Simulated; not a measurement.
# Se2HAg, r2SCAN: a self-consistent calculation at fixed positions

Program: an electronic-structure code (development build), plane waves with its own PAW datasets. The cell is a known structure type with other elements put in, at an estimated volume. It was generated, and needn't be a real material.

## Input

Lengths are in Å, energies in eV and positions fractional. Keys for the starting density, mixing and convergence are left out.

```yaml
crystal:
  lattice:
    - [3.582989, 0.0, 0.0]
    - [-1.791494, 3.10296, 0.0]
    - [-1.791494, 1.03432, 6.866341]
  atoms:
    - { symbol: Se, position: [0.14, 0.86, 0.42] }
    - { symbol: H, position: [0.73, 0.27, 0.19] }
    - { symbol: Ag, position: [0.27, 0.73, 0.81] }
    - { symbol: Se, position: [0.0, 0.0, 0.0] }
kpoints:
  mp_grid: { grid: [6, 6, 3], shift: [0.5, 0.5, 0.5] }
magnetization:
  spin_polarized: false
scf:
  occupations: { method: fermi_dirac, width: 0.1228 }
  lower_state_search: "off"
hamiltonian:
  pseudopotentials: { kind: paw }
  xc: r2scan
basis:
  ecutwfc: 500
```

## Result

- Free energy: -18572.7413 eV per cell, -4643.1853 eV per atom (its zero depends on the PAW datasets)
- Energy extrapolated to zero smearing: -18572.6732 eV per cell
- Valence electrons: 52
- k-points at the start of the run: 33
- Spin: not polarised

Electrons near each atom are the smooth valence density's integral over a sphere (radii in Å: Se 1.40, H 0.66, Ag 1.40). The spheres may overlap, only waves up to 11 Å⁻¹ are summed, and the values aren't ionic charges.

| Atom | Electrons |
|---|---|
| Se 1 | 14.66 |
| H 2 | 0.42 |
| Ag 3 | 18.24 |
| Se 4 | 15.11 |

Long-wave Fourier components of the smooth valence density, as its integral over the cell times exp(-iG·r), in electrons:

| h k l | d, Å | Re | Im |
|---|---|---|---|
| 0 0 1 | 6.866 | 8.49 | 8.23 |
| 0 0 2 | 3.433 | 7.57 | 18.9 |
| 1 0 0 | 3.068 | 16.3 | -20.6 |
| 1 -1 -1 | 3.068 | 16.3 | 20.6 |
| 0 1 0 | 3.068 | 16.3 | 20.6 |
| 1 0 -1 | 2.971 | -3.90 | 7.53 |
| 0 1 1 | 2.971 | -3.90 | -7.53 |
| 1 -1 0 | 2.971 | -3.90 | -7.54 |
| 1 0 1 | 2.658 | 11.2 | -1.61 |
| 1 -1 -2 | 2.658 | 11.2 | 1.61 |
| 0 1 -1 | 2.658 | 11.2 | 1.61 |
| 1 0 -2 | 2.479 | -0.07 | -0.62 |
| 1 -1 1 | 2.479 | -0.06 | 0.63 |
| 0 1 2 | 2.479 | -0.07 | 0.62 |

This state isn't known to be the ground state.
